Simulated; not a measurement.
# FePd, a composed functional: a self-consistent calculation at fixed positions

Program: an electronic-structure code (development build), plane waves with its own PAW datasets. The cell is a known structure type with other elements put in, then strained and with its atoms displaced. It was generated, and needn't be a real material.

## Input

Lengths are in Å, energies in eV and positions fractional. Keys for the starting density, mixing and convergence are left out.

```yaml
crystal:
  lattice:
    - [2.888507, 0.001109, 0.053656]
    - [0.001109, 3.003238, -0.034848]
    - [0.053656, -0.034848, 2.887927]
  atoms:
    - { symbol: Fe, position: [0.966108, 0.935898, 0.039595] }
    - { symbol: Pd, position: [0.573065, 0.467118, 0.563449] }
kpoints:
  mp_grid: { grid: [6, 6, 6], shift: [0.0, 0.0, 0.0] }
magnetization:
  spin_polarized: false
scf:
  occupations: { method: fermi_dirac }
  lower_state_search: "off"
hamiltonian:
  pseudopotentials: { kind: paw }
  xc:
    exchange: { pbe: { weight: 1.0, kappa: 1.236, mu: 0.1481 } }
    correlation: lyp
basis:
  ecutwfc: 420
```

## Result

- Free energy: -11371.7812 eV per cell, -5685.8906 eV per atom (its zero depends on the PAW datasets)
- Energy extrapolated to zero smearing: -11371.7034 eV per cell
- Valence electrons: 34
- k-points at the start of the run: 112
- Spin: not polarised

Electrons near each atom are the smooth valence density's integral over a sphere (radii in Å: Fe 1.40, Pd 1.40). The spheres may overlap, only waves up to 11 Å⁻¹ are summed, and the values aren't ionic charges.

| Atom | Electrons |
|---|---|
| Fe 1 | 16.12 |
| Pd 2 | 17.72 |

Long-wave Fourier components of the smooth valence density, as the integral over the cell of the density times exp(-iG·r), in electrons:

| h k l | d, Å | Re | Im |
|---|---|---|---|
| 0 1 0 | 3.003 | -0.84 | 2.12 |
| 1 0 0 | 2.887 | 0.85 | 7.39 |
| 0 0 1 | 2.886 | 0.47 | 1.62 |
| 0 1 -1 | 2.106 | 13.5 | 9.85 |
| 1 1 0 | 2.083 | 14.7 | 3.08 |
| 1 0 1 | 2.080 | 13.8 | -6.20 |
| 1 -1 0 | 2.080 | 14.7 | -6.45 |
| 0 1 1 | 2.056 | 16.0 | -0.14 |
| 1 0 -1 | 2.004 | 14.9 | 3.30 |
| 1 -1 1 | 1.723 | 3.70 | 1.95 |
| 1 1 1 | 1.697 | 2.14 | 5.85 |
| 1 1 -1 | 1.681 | -0.87 | 4.47 |
| 1 -1 -1 | 1.654 | 1.71 | 1.78 |
| 0 2 0 | 1.501 | 8.01 | 5.99 |

This state isn't known to be the ground state. Spin polarisation was switched off, and a magnetic state may lie much lower.
